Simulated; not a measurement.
# LaFe2As2, r2SCAN: a self-consistent calculation at fixed positions

Program: an electronic-structure code (development build), plane waves with its own PAW datasets. The cell is a known structure type with other elements put in, then strained and with its atoms displaced. It was generated, and needn't be a real material.

## Input

Lengths are in Å, energies in eV and positions fractional. Keys for the starting density, mixing and convergence are left out.

```yaml
crystal:
  lattice:
    - [0.009971, 3.980813, 0.023295]
    - [3.94922, 0.009971, -0.019048]
    - [2.009157, 1.959238, -6.123976]
  atoms:
    - { symbol: La, position: [0.917056, 0.969653, 0.022353] }
    - { symbol: Fe, position: [0.228963, 0.705522, 0.539043] }
    - { symbol: Fe, position: [0.779349, 0.156678, 0.478569] }
    - { symbol: As, position: [0.410184, 0.345178, 0.275233] }
    - { symbol: As, position: [0.655467, 0.488164, 0.75231] }
kpoints:
  mp_grid: { grid: [5, 5, 3], shift: [0.5, 0.0, 0.5] }
magnetization:
  spin_polarized: false
scf:
  occupations: { method: fermi_dirac, width: 0.0842 }
  lower_state_search: "off"
hamiltonian:
  pseudopotentials: { kind: paw }
  xc: r2scan
basis:
  ecutwfc: 500
```

## Result

- Free energy: -24966.2815 eV per cell, -4993.2563 eV per atom (its zero depends on the PAW datasets)
- Energy extrapolated to zero smearing: -24966.2088 eV per cell
- Valence electrons: 73
- k-points at the start of the run: 38
- Spin: not polarised

Electrons near each atom are the smooth valence density's integral over a sphere (radii in Å: La 1.40, Fe 1.40, As 1.40). The spheres may overlap, only waves up to 11 Å⁻¹ are summed, and the values aren't ionic charges.

| Atom | Electrons |
|---|---|
| La 1 | 8.26 |
| Fe 2 | 15.71 |
| Fe 3 | 15.78 |
| As 4 | 14.40 |
| As 5 | 14.35 |

Long-wave Fourier components of the smooth valence density, as its integral over the cell times exp(-iG·r), in electrons:

| h k l | d, Å | Re | Im |
|---|---|---|---|
| 0 0 1 | 6.126 | -22.5 | 0.59 |
| 1 0 0 | 3.799 | -7.30 | 6.14 |
| 1 0 1 | 3.773 | -8.20 | 6.32 |
| 0 1 1 | 3.769 | -10.1 | -6.53 |
| 0 1 0 | 3.748 | -8.92 | -7.70 |
| 0 0 2 | 3.063 | 5.32 | -0.01 |
| 1 0 -1 | 2.867 | 9.62 | 0.30 |
| 0 1 2 | 2.853 | 31.9 | 9.65 |
| 1 0 2 | 2.834 | 13.1 | -4.26 |
| 0 1 -1 | 2.825 | 11.9 | 6.99 |
| 1 1 1 | 2.811 | -0.26 | -1.56 |
| 1 -1 0 | 2.796 | -1.92 | -1.79 |
| 1 -1 -1 | 2.558 | 13.8 | -1.68 |
| 1 1 0 | 2.556 | 27.1 | 12.0 |

This state isn't known to be the ground state.
